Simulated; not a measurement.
# LuP, a composed functional: a self-consistent calculation at fixed positions

Program: an electronic-structure code (development build), plane waves with its own PAW datasets. The cell is a known structure type with other elements put in, at an estimated volume, with no exact symmetry. It was generated, and needn't be a real material.

## Input

Lengths are in Å, energies in eV and positions fractional. Keys for the starting density, mixing and convergence are left out.

```yaml
crystal:
  lattice:
    - [-0.00703612, 2.76216494, 2.7841537]
    - [2.75661956, -0.00347138, 2.78058795]
    - [2.74052151, 2.74250215, 0.01262667]
  atoms:
    - { symbol: Lu, position: [0.013497, 0.016823, 0.977944] }
    - { symbol: P, position: [0.494116, 0.505357, 0.501741] }
kpoints:
  mp_grid: { grid: [6, 6, 6], shift: [0.0, 0.5, 0.5] }
magnetization:
  spin_polarized: false
scf:
  occupations: { method: fermi_dirac }
  lower_state_search: "off"
hamiltonian:
  pseudopotentials: { kind: paw }
  xc: { exchange: r2scan, correlation: pbesol }
basis:
  ecutwfc: 500
```

## Result

- Free energy: -15520.9743 eV per cell, -7760.4872 eV per atom (its zero depends on the PAW datasets)
- Energy extrapolated to zero smearing: -15520.9724 eV per cell
- Valence electrons: 30
- k-points at the start of the run: 108
- Spin: not polarised

Electrons near each atom are the smooth valence density's integral over a sphere (radii in Å: Lu 1.40, P 1.39). The spheres may overlap, only waves up to 11 Å⁻¹ are summed, and the values aren't ionic charges.

| Atom | Electrons |
|---|---|
| Lu 1 | 22.87 |
| P 2 | 4.80 |

Long-wave Fourier components of the smooth valence density, as its integral over the cell times exp(-iG·r), in electrons:

| h k l | d, Å | Re | Im |
|---|---|---|---|
| 1 0 0 | 3.199 | 15.6 | -1.60 |
| 0 1 0 | 3.194 | 15.5 | -1.81 |
| 1 1 1 | 3.188 | 15.6 | -0.91 |
| 0 0 1 | 3.169 | 15.4 | 2.48 |
| 1 1 0 | 2.776 | 17.6 | -3.08 |
| 1 0 1 | 2.754 | 17.8 | 0.91 |
| 0 1 1 | 2.752 | 17.8 | 0.46 |
| 2 1 1 | 1.961 | 12.4 | -1.67 |
| 1 2 1 | 1.958 | 12.3 | -1.93 |
| 1 -1 0 | 1.955 | 12.5 | 0.27 |
| 1 0 -1 | 1.951 | 12.1 | -2.70 |
| 0 1 -1 | 1.949 | 12.1 | -2.96 |
| 1 1 2 | 1.938 | 12.3 | 1.05 |
| 2 2 1 | 1.674 | 10.0 | -2.44 |

This state isn't known to be the ground state.
